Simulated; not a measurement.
# Au2Ag2Te8, r2SCAN: a self-consistent calculation at fixed positions

Program: an electronic-structure code (development build), plane waves with its own PAW datasets. The cell matches entry 9000026 of the Crystallography Open Database, at 1.038 times its volume per atom.

## Input

Lengths are in Å, energies in eV and positions fractional. Keys for the starting density, mixing and convergence are left out.

```yaml
crystal:
  lattice:
    - [-3.111964, 0.0, 8.381062]
    - [0.0, 4.535475, 0.0]
    - [-9.050703, 0.0, 0.0]
  atoms:
    - { symbol: Au, position: [0.0, 0.0, 0.0] }
    - { symbol: Au, position: [0.5, 0.0, 0.5] }
    - { symbol: Ag, position: [0.25, 0.433, 0.25] }
    - { symbol: Ag, position: [0.75, 0.567, 0.75] }
    - { symbol: Te, position: [0.999, 0.031, 0.701] }
    - { symbol: Te, position: [0.501, 0.031, 0.799] }
    - { symbol: Te, position: [0.001, 0.969, 0.299] }
    - { symbol: Te, position: [0.499, 0.969, 0.201] }
    - { symbol: Te, position: [0.235, 0.425, 0.958] }
    - { symbol: Te, position: [0.265, 0.425, 0.542] }
    - { symbol: Te, position: [0.765, 0.575, 0.042] }
    - { symbol: Te, position: [0.735, 0.575, 0.458] }
kpoints:
  mp_grid: { grid: [2, 4, 2], shift: [0.5, 0.0, 0.0] }
magnetization:
  spin_polarized: false
scf:
  occupations: { method: fermi_dirac }
  lower_state_search: "off"
hamiltonian:
  pseudopotentials: { kind: paw }
  xc: r2scan
basis:
  ecutwfc: 500
```

## Result

- Free energy: -97494.1735 eV per cell, -8124.5145 eV per atom (its zero depends on the PAW datasets)
- Energy extrapolated to zero smearing: -97494.1247 eV per cell
- Valence electrons: 204
- k-points at the start of the run: 6
- Spin: not polarised

Electrons near each atom are the smooth valence density's integral over a sphere (radii in Å: Au 1.40, Ag 1.40, Te 1.40). The spheres may overlap, only waves up to 11 Å⁻¹ are summed, and the values aren't ionic charges.

| Atom | Electrons |
|---|---|
| Au 1 | 17.85 |
| Au 2 | 17.85 |
| Ag 3 | 18.06 |
| Ag 4 | 18.06 |
| Te 5 | 14.02 |
| Te 6 | 14.02 |
| Te 7 | 14.02 |
| Te 8 | 14.02 |
| Te 9 | 14.02 |
| Te 10 | 14.02 |
| Te 11 | 14.02 |
| Te 12 | 14.02 |

Long-wave Fourier components of the smooth valence density, as its integral over the cell times exp(-iG·r), in electrons:

| h k l | d, Å | Re | Im |
|---|---|---|---|
| 1 0 1 | 7.385 | 1.97 | 0.00 |
| 1 0 -1 | 5.136 | 40.2 | 0.00 |
| 0 1 0 | 4.535 | 6.18 | 0.00 |
| 0 0 2 | 4.242 | 0.97 | 0.00 |
| 2 0 0 | 4.191 | -0.35 | 0.00 |
| 0 1 1 | 4.000 | 1.68 | 0.00 |
| 0 1 -1 | 4.000 | -1.68 | 0.00 |
| 1 1 0 | 3.989 | -32.7 | 0.00 |
| 1 -1 0 | 3.989 | 32.7 | 0.00 |
| 1 1 1 | 3.865 | 27.1 | 0.00 |
| 1 -1 1 | 3.865 | 27.1 | 0.00 |
| 2 0 2 | 3.692 | -12.3 | 0.00 |
| 1 1 -1 | 3.400 | -4.97 | 0.00 |
| 1 -1 -1 | 3.400 | -4.97 | 0.00 |

This state isn't known to be the ground state.
